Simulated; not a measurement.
# HGeSrGa, RPBE: a self-consistent calculation at fixed positions

Program: an electronic-structure code (development build), plane waves with its own PAW datasets. The cell is a known structure type with other elements put in, at an estimated volume, with no exact symmetry. It was generated, and needn't be a real material.

## Input

Lengths are in Å, energies in eV and positions fractional. Keys for the starting density, mixing and convergence are left out.

```yaml
crystal:
  lattice:
    - [2.1916803, 3.70552809, 0.01775883]
    - [-2.12209462, 3.66535181, 0.03568656]
    - [-0.02117689, 0.0364506, 5.13212789]
  atoms:
    - { symbol: H, position: [0.753122, 0.612024, 0.867287] }
    - { symbol: Ge, position: [0.346127, 0.317496, 0.407981] }
    - { symbol: Sr, position: [0.014895, 0.97323, 0.985358] }
    - { symbol: Ga, position: [0.642782, 0.730734, 0.577788] }
kpoints:
  mp_grid: { grid: [5, 5, 4], shift: [0.5, 0.0, 0.5] }
magnetization:
  spin_polarized: false
scf:
  occupations: { method: fermi_dirac }
  lower_state_search: "off"
hamiltonian:
  pseudopotentials: { kind: paw }
  xc: rpbe
basis:
  ecutwfc: 420
```

## Result

- Free energy: -11657.4478 eV per cell, -2914.3620 eV per atom (its zero depends on the PAW datasets)
- Energy extrapolated to zero smearing: -11657.4464 eV per cell
- Valence electrons: 38
- k-points at the start of the run: 50
- Spin: not polarised

Electrons near each atom are the smooth valence density's integral over a sphere (radii in Å: H 0.66, Ge 1.40, Sr 1.40, Ga 1.40). The spheres may overlap, only waves up to 11 Å⁻¹ are summed, and the values aren't ionic charges.

| Atom | Electrons |
|---|---|
| H 1 | 0.73 |
| Ge 2 | 12.96 |
| Sr 3 | 8.06 |
| Ga 4 | 12.27 |

Long-wave Fourier components of the smooth valence density, as its integral over the cell times exp(-iG·r), in electrons:

| h k l | d, Å | Re | Im |
|---|---|---|---|
| 0 0 1 | 5.132 | -12.3 | -0.06 |
| 1 0 0 | 3.753 | -6.74 | -0.80 |
| 0 1 0 | 3.692 | -0.71 | 1.55 |
| 1 1 0 | 3.685 | -7.49 | 1.94 |
| 1 0 -1 | 3.030 | 22.5 | -0.34 |
| 1 0 1 | 3.030 | 6.05 | 1.28 |
| 0 1 1 | 3.018 | -1.04 | 2.22 |
| 1 1 1 | 3.014 | 22.0 | -1.40 |
| 0 1 -1 | 2.977 | 17.8 | -1.19 |
| 1 1 -1 | 2.973 | 6.01 | -1.04 |
| 0 0 2 | 2.566 | 11.7 | 2.44 |
| 1 -1 0 | 2.156 | 16.8 | 1.33 |
| 2 1 0 | 2.152 | 18.1 | -1.64 |
| 0 1 2 | 2.122 | 12.8 | -0.39 |

This state isn't known to be the ground state.
